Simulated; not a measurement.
# CsClO4, B3LYP: a self-consistent calculation at fixed positions

Program: an electronic-structure code (development build), plane waves with its own PAW datasets. The cell matches entry 1010572 of the Crystallography Open Database, at 1.019 times its volume per atom.

## Input

Lengths are in Å, energies in eV and positions fractional. Keys for the starting density, mixing and convergence are left out.

```yaml
crystal:
  lattice:
    - [0.0, 4.005048, 4.005048]
    - [4.005048, 0.0, 4.005048]
    - [4.005048, 4.005048, 0.0]
  atoms:
    - { symbol: Cs, position: [0.5, 0.5, 0.5] }
    - { symbol: Cl, position: [0.0, 0.0, 0.0] }
    - { symbol: O, position: [0.127, 0.127, 0.127] }
    - { symbol: O, position: [0.619, 0.127, 0.127] }
    - { symbol: O, position: [0.127, 0.127, 0.619] }
    - { symbol: O, position: [0.127, 0.619, 0.127] }
kpoints:
  mp_grid: { grid: [2, 2, 2], shift: [0, 0, 0] }
magnetization:
  spin_polarized: false
scf:
  occupations: { method: fermi_dirac, width: 0.015 }
hamiltonian:
  pseudopotentials: { kind: paw }
  xc: b3lyp
total_charge: 2
basis:
  ecutwfc: 420
```

## Result

The hybrid ran on the mesh above. Its free energy and density were then corrected to a 4×4×4 mesh, by adding the change that a BLYP run showed between the two meshes.

- Free energy: -9035.8665 eV per cell, -1505.9778 eV per atom (its zero depends on the PAW datasets)
- Valence electrons: 38
- k-points at the start of the run: 3
- Spin: not polarised

Electrons near each atom are the smooth valence density's integral over a sphere (radii in Å: Cs 1.40, Cl 1.28, O 0.95). The spheres may overlap, only waves up to 11 Å⁻¹ are summed, and the values aren't ionic charges.

| Atom | Electrons |
|---|---|
| Cs 1 | 6.60 |
| Cl 2 | 6.66 |
| O 3 | 5.22 |
| O 4 | 5.22 |
| O 5 | 5.22 |
| O 6 | 5.22 |

Long-wave Fourier components of the smooth valence density, as its integral over the cell times exp(-iG·r), in electrons:

| h k l | d, Å | Re | Im |
|---|---|---|---|
| 0 0 1 | 4.625 | 6.08 | -7.41 |
| 0 1 0 | 4.625 | 6.08 | -7.41 |
| 1 0 0 | 4.625 | 6.08 | -7.41 |
| 1 1 1 | 4.625 | 6.08 | 7.41 |
| 0 1 1 | 4.005 | 8.38 | 0.00 |
| 1 0 1 | 4.005 | 8.38 | 0.00 |
| 1 1 0 | 4.005 | 8.38 | 0.00 |
| 0 1 -1 | 2.832 | 5.22 | 0.00 |
| 1 0 -1 | 2.832 | 5.22 | 0.00 |
| 1 1 2 | 2.832 | 5.22 | 0.00 |
| 1 2 1 | 2.832 | 5.22 | 0.00 |
| 1 -1 0 | 2.832 | 5.22 | 0.00 |
| 2 1 1 | 2.832 | 5.22 | 0.00 |
| 0 1 2 | 2.415 | -4.63 | -5.06 |

This state isn't known to be the ground state.
